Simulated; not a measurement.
# Ho2, a composed functional: a self-consistent calculation at fixed positions

Program: an electronic-structure code (development build), plane waves with its own PAW datasets. The cell is a known structure type with other elements put in, at an estimated volume. It was generated, and needn't be a real material.

## Input

Lengths are in Å, energies in eV and positions fractional. Keys for the starting density, mixing and convergence are left out.

```yaml
crystal:
  lattice:
    - [1.764449, 3.056112, 0.0]
    - [-1.764449, 3.056112, 0.0]
    - [0.0, 0.0, 11.383084]
  atoms:
    - { symbol: Ho, position: [0.33333, 0.33334, 0.25] }
    - { symbol: Ho, position: [0.66666, 0.66667, 0.75] }
kpoints:
  mp_grid: { grid: [6, 6, 2], shift: [0.0, 0.0, 0.0] }
magnetization:
  spin_polarized: false
scf:
  occupations: { method: fermi_dirac }
  lower_state_search: "off"
hamiltonian:
  pseudopotentials: { kind: paw }
  xc: { exchange: rpbe, correlation: none }
basis:
  ecutwfc: 420
```

## Result

- Free energy: -22443.4277 eV per cell, -11221.7139 eV per atom (its zero depends on the PAW datasets)
- Energy extrapolated to zero smearing: -22442.7139 eV per cell
- Valence electrons: 42
- k-points at the start of the run: 14
- Spin: not polarised

Electrons near each atom are the smooth valence density's integral over a sphere (radii in Å: Ho 1.40). The spheres may overlap, only waves up to 11 Å⁻¹ are summed, and the values aren't ionic charges.

| Atom | Electrons |
|---|---|
| Ho 1 | 18.90 |
| Ho 2 | 18.90 |

Long-wave Fourier components of the smooth valence density, as its integral over the cell times exp(-iG·r), in electrons:

| h k l | d, Å | Re | Im |
|---|---|---|---|
| 0 0 2 | 5.691 | -36.2 | 0.00 |
| 0 1 0 | 3.056 | -13.6 | 0.00 |
| 1 0 0 | 3.056 | -13.6 | 0.00 |
| 1 1 0 | 3.056 | -13.6 | 0.00 |
| 0 1 1 | 2.952 | -23.1 | 0.00 |
| 0 1 -1 | 2.952 | 23.1 | 0.00 |
| 1 0 1 | 2.952 | -23.1 | 0.00 |
| 1 0 -1 | 2.952 | 23.1 | 0.00 |
| 1 1 1 | 2.952 | 23.1 | 0.00 |
| 1 1 -1 | 2.952 | -23.1 | 0.00 |
| 0 0 4 | 2.846 | 26.8 | 0.00 |
| 0 1 2 | 2.692 | 12.6 | 0.00 |
| 0 1 -2 | 2.692 | 12.6 | 0.00 |
| 1 0 2 | 2.692 | 12.6 | 0.00 |

This state isn't known to be the ground state.
